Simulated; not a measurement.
# Sr2Ag2As2, a composed functional: a self-consistent calculation at fixed positions

Program: an electronic-structure code (development build), plane waves with its own PAW datasets. The cell is strained, with displaced atoms. It was generated, and needn't be a real material.

## Input

Lengths are in Å, energies in eV and positions fractional. Keys for the starting density, mixing and convergence are left out.

```yaml
crystal:
  lattice:
    - [4.588721, -0.000408, -0.106364]
    - [-2.294714, 3.889741, -0.026757]
    - [-0.194715, -0.16898, 8.01203]
  atoms:
    - { symbol: Sr, position: [0.981712, 0.979094, 0.001616] }
    - { symbol: Sr, position: [0.016626, 0.023428, 0.495396] }
    - { symbol: Ag, position: [0.322466, 0.676945, 0.752398] }
    - { symbol: Ag, position: [0.649385, 0.316615, 0.252432] }
    - { symbol: As, position: [0.305567, 0.654022, 0.258538] }
    - { symbol: As, position: [0.673415, 0.332913, 0.75287] }
kpoints:
  mp_grid: { grid: [3, 3, 1], shift: [0, 0, 0] }
magnetization:
  spin_polarized: false
scf:
  occupations: { method: gaussian, width: 0.0181 }
hamiltonian:
  pseudopotentials: { kind: paw }
  xc:
    exchange: pbe
    correlation: pbe
    exx: [{ coeff: 0.352, omega: 0.726 }, { coeff: 0.035 }]
basis:
  ecutwfc: 420
```

## Result

The hybrid ran on the mesh above. Its free energy and density were then corrected to a 5×5×3 mesh, by adding the change that a PBE run showed between the two meshes.

- Free energy: -32004.6673 eV per cell, -5334.1112 eV per atom (its zero depends on the PAW datasets)
- Valence electrons: 88
- k-points at the start of the run: 5
- Spin: not polarised

Electrons near each atom are the smooth valence density's integral over a sphere (radii in Å: Sr 1.40, Ag 1.40, As 1.40). The spheres may overlap, only waves up to 11 Å⁻¹ are summed, and the values aren't ionic charges.

| Atom | Electrons |
|---|---|
| Sr 1 | 8.04 |
| Sr 2 | 8.05 |
| Ag 3 | 18.21 |
| Ag 4 | 18.21 |
| As 5 | 14.17 |
| As 6 | 14.16 |

Long-wave Fourier components of the smooth valence density, as the integral over the cell of the density times exp(-iG·r), in electrons:

| h k l | d, Å | Re | Im |
|---|---|---|---|
| 0 0 1 | 8.000 | -0.51 | -0.30 |
| 0 0 2 | 4.000 | -41.2 | 2.85 |
| 1 -1 0 | 3.952 | -17.6 | -1.30 |
| 1 0 0 | 3.946 | -12.8 | -1.93 |
| 0 1 0 | 3.887 | -13.2 | -0.86 |
| 1 0 -1 | 3.630 | -3.38 | 1.08 |
| 1 -1 -1 | 3.571 | 5.02 | 0.72 |
| 0 1 -1 | 3.555 | 6.82 | 1.21 |
| 1 -1 1 | 3.516 | -4.56 | -1.98 |
| 1 0 1 | 3.455 | 3.63 | 2.11 |
| 0 1 1 | 3.440 | -6.26 | 1.25 |
| 1 0 -2 | 2.901 | 28.7 | 2.41 |
| 0 1 -2 | 2.848 | 29.7 | 1.54 |
| 1 -1 -2 | 2.840 | 33.4 | 2.39 |

This state isn't known to be the ground state.
